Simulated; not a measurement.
# Y2Si2O7, r2SCAN: a self-consistent calculation at fixed positions

Program: an electronic-structure code (development build), plane waves with its own PAW datasets. The cell is strained, with displaced atoms. It was generated, and needn't be a real material.

## Input

Lengths are in Å, energies in eV and positions fractional. Keys for the starting density, mixing and convergence are left out.

```yaml
crystal:
  lattice:
    - [3.387917, 4.495747, 0.01961]
    - [3.419758, -4.520158, -0.074932]
    - [0.98755, -0.052139, -4.7333]
  atoms:
    - { symbol: "Y", position: [0.334042, 0.678816, 0.009719] }
    - { symbol: "Y", position: [0.708755, 0.347224, 0.98227] }
    - { symbol: Si, position: [0.215586, 0.237031, 0.571535] }
    - { symbol: Si, position: [0.831361, 0.77094, 0.422846] }
    - { symbol: O, position: [0.965062, 0.967562, 0.521875] }
    - { symbol: O, position: [0.356812, 0.33106, 0.284] }
    - { symbol: O, position: [0.593689, 0.630428, 0.698901] }
    - { symbol: O, position: [0.379161, 0.096515, 0.833699] }
    - { symbol: O, position: [0.966314, 0.609238, 0.187625] }
    - { symbol: O, position: [0.607492, 0.92143, 0.230249] }
    - { symbol: O, position: [0.05729, 0.38326, 0.749804] }
kpoints:
  mp_grid: { grid: [4, 4, 4], shift: [0.5, 0.0, 0.0] }
magnetization:
  spin_polarized: false
scf:
  occupations: { method: fermi_dirac, width: 0.1128 }
  lower_state_search: "off"
hamiltonian:
  pseudopotentials: { kind: paw }
  xc: r2scan
basis:
  ecutwfc: 500
```

## Result

- Free energy: -12991.4713 eV per cell, -1181.0428 eV per atom (its zero depends on the PAW datasets)
- Energy extrapolated to zero smearing: -12991.4713 eV per cell
- Valence electrons: 72
- k-points at the start of the run: 32
- Spin: not polarised

Electrons near each atom are the smooth valence density's integral over a sphere (radii in Å: Y 1.40, Si 1.40, O 0.95). The spheres may overlap, only waves up to 11 Å⁻¹ are summed, and the values aren't ionic charges.

| Atom | Electrons |
|---|---|
| Y 1 | 9.17 |
| Y 2 | 9.08 |
| Si 3 | 6.56 |
| Si 4 | 7.04 |
| O 5 | 6.14 |
| O 6 | 6.03 |
| O 7 | 5.89 |
| O 8 | 5.74 |
| O 9 | 5.85 |
| O 10 | 5.70 |
| O 11 | 5.90 |

Long-wave Fourier components of the smooth valence density, as the integral over the cell of the density times exp(-iG·r), in electrons:

| h k l | d, Å | Re | Im |
|---|---|---|---|
| 0 1 0 | 5.360 | -7.57 | 0.26 |
| 1 0 0 | 5.346 | -5.12 | -0.63 |
| 0 0 1 | 4.724 | 8.80 | 0.64 |
| 1 -1 0 | 4.507 | 1.79 | 0.80 |
| 0 1 1 | 3.918 | -3.46 | -2.12 |
| 1 0 1 | 3.856 | -6.91 | -0.85 |
| 1 1 0 | 3.326 | -5.89 | 0.25 |
| 1 -1 -1 | 3.295 | -17.5 | -4.77 |
| 1 0 -1 | 3.291 | -10.3 | -1.80 |
| 0 1 -1 | 3.260 | -12.9 | 0.77 |
| 1 -1 1 | 3.228 | -18.2 | -1.12 |
| 1 1 1 | 3.040 | 17.2 | -0.17 |
| 1 -2 0 | 2.741 | 10.9 | 0.20 |
| 2 -1 0 | 2.736 | 0.86 | -2.34 |

This state isn't known to be the ground state.
